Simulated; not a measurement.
# Os4Ce2, PBE: a self-consistent calculation at fixed positions

Program: an electronic-structure code (development build), plane waves with its own PAW datasets. The cell is a known structure type with other elements put in, at an estimated volume. It was generated, and needn't be a real material.

## Input

Lengths are in Å, energies in eV and positions fractional. Keys for the starting density, mixing and convergence are left out.

```yaml
crystal:
  lattice:
    - [0.0, 3.822423, 3.822423]
    - [3.822423, 0.0, 3.822423]
    - [3.822423, 3.822423, 0.0]
  atoms:
    - { symbol: Os, position: [0.625, 0.625, 0.625] }
    - { symbol: Os, position: [0.125, 0.625, 0.625] }
    - { symbol: Os, position: [0.625, 0.625, 0.125] }
    - { symbol: Os, position: [0.625, 0.125, 0.625] }
    - { symbol: Ce, position: [0.0, 0.0, 0.0] }
    - { symbol: Ce, position: [0.25, 0.25, 0.25] }
kpoints:
  mp_grid: { grid: [4, 4, 4], shift: [0.0, 0.0, 0.0] }
magnetization:
  spin_polarized: false
scf:
  occupations: { method: fermi_dirac }
  lower_state_search: "off"
hamiltonian:
  pseudopotentials: { kind: paw }
  xc: pbe
basis:
  ecutwfc: 420
```

## Result

- Free energy: -58690.7877 eV per cell, -9781.7979 eV per atom (its zero depends on the PAW datasets)
- Energy extrapolated to zero smearing: -58690.6510 eV per cell
- Valence electrons: 88
- k-points at the start of the run: 8
- Spin: not polarised

Electrons near each atom are the smooth valence density's integral over a sphere (radii in Å: Os 1.40, Ce 1.40). The spheres may overlap, only waves up to 11 Å⁻¹ are summed, and the values aren't ionic charges.

| Atom | Electrons |
|---|---|
| Os 1 | 14.95 |
| Os 2 | 14.95 |
| Os 3 | 14.95 |
| Os 4 | 14.95 |
| Ce 5 | 9.49 |
| Ce 6 | 9.49 |

Long-wave Fourier components of the smooth valence density, as its integral over the cell times exp(-iG·r), in electrons:

| h k l | d, Å | Re | Im |
|---|---|---|---|
| 0 0 1 | 4.414 | -9.71 | 9.71 |
| 0 1 0 | 4.414 | -9.71 | 9.71 |
| 1 0 0 | 4.414 | -9.71 | 9.71 |
| 1 1 1 | 4.414 | -9.71 | -9.71 |
| 1 2 1 | 2.703 | 7.29 | 0.00 |
| 2 1 1 | 2.703 | 7.29 | 0.00 |
| 0 1 -1 | 2.703 | 7.29 | 0.00 |
| 1 0 -1 | 2.703 | 7.29 | 0.00 |
| 1 1 2 | 2.703 | 7.29 | 0.00 |
| 1 -1 0 | 2.703 | 7.29 | 0.00 |
| 0 1 2 | 2.305 | 11.7 | 11.7 |
| 0 2 1 | 2.305 | 11.7 | 11.7 |
| 1 0 2 | 2.305 | 11.7 | 11.7 |
| 1 1 -1 | 2.305 | 11.7 | -11.7 |

This state isn't known to be the ground state.
